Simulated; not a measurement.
# Sb4Cu2Pr2, PBE: a self-consistent calculation at fixed positions

Program: an electronic-structure code (development build), plane waves with its own PAW datasets. The cell is strained, with displaced atoms. It was generated, and needn't be a real material.

## Input

Lengths are in Å, energies in eV and positions fractional. Keys for the starting density, mixing and convergence are left out.

```yaml
crystal:
  lattice:
    - [4.248551, 0.120506, 0.025224]
    - [0.120506, 4.289236, -0.024223]
    - [0.059544, -0.057181, 10.411668]
  atoms:
    - { symbol: Sb, position: [0.24154, 0.279264, 0.649326] }
    - { symbol: Sb, position: [0.80284, 0.753702, 0.336071] }
    - { symbol: Cu, position: [0.7529, 0.20827, 0.996207] }
    - { symbol: Cu, position: [0.21147, 0.733193, 0.027297] }
    - { symbol: Pr, position: [0.243605, 0.29287, 0.248262] }
    - { symbol: Pr, position: [0.708088, 0.76794, 0.745869] }
    - { symbol: Sb, position: [0.734382, 0.23409, 0.50233] }
    - { symbol: Sb, position: [0.338824, 0.764782, 0.514921] }
kpoints:
  mp_grid: { grid: [4, 4, 2], shift: [0.0, 0.0, 0.0] }
magnetization:
  spin_polarized: false
scf:
  occupations: { method: fermi_dirac }
  lower_state_search: "off"
hamiltonian:
  pseudopotentials: { kind: paw }
  xc: pbe
basis:
  ecutwfc: 420
```

## Result

- Free energy: -53049.1137 eV per cell, -6631.1392 eV per atom (its zero depends on the PAW datasets)
- Energy extrapolated to zero smearing: -53048.6678 eV per cell
- Valence electrons: 124
- k-points at the start of the run: 20
- Spin: not polarised

Electrons near each atom are the smooth valence density's integral over a sphere (radii in Å: Sb 1.40, Cu 1.40, Pr 1.40). The spheres may overlap, only waves up to 11 Å⁻¹ are summed, and the values aren't ionic charges.

| Atom | Electrons |
|---|---|
| Sb 1 | 13.65 |
| Sb 2 | 13.48 |
| Cu 3 | 18.11 |
| Cu 4 | 18.14 |
| Pr 5 | 10.51 |
| Pr 6 | 10.56 |
| Sb 7 | 13.65 |
| Sb 8 | 13.70 |

Long-wave Fourier components of the smooth valence density, as its integral over the cell times exp(-iG·r), in electrons:

| h k l | d, Å | Re | Im |
|---|---|---|---|
| 0 0 1 | 10.411 | -7.43 | -1.92 |
| 0 0 2 | 5.205 | 29.3 | -9.24 |
| 0 1 0 | 4.284 | 1.60 | 0.96 |
| 1 0 0 | 4.243 | -0.33 | 1.28 |
| 0 1 -1 | 3.978 | -3.63 | -1.00 |
| 1 0 1 | 3.946 | 8.76 | -6.27 |
| 0 1 1 | 3.946 | 6.53 | 2.30 |
| 1 0 -1 | 3.913 | 8.72 | 5.99 |
| 0 0 3 | 3.470 | 29.4 | -0.58 |
| 0 1 -2 | 3.327 | 15.5 | -4.82 |
| 1 0 2 | 3.309 | -26.2 | 3.91 |
| 0 1 2 | 3.289 | -3.97 | -0.10 |
| 1 0 -2 | 3.270 | 21.0 | -0.54 |
| 1 1 0 | 3.104 | 15.3 | 9.66 |

This state isn't known to be the ground state.
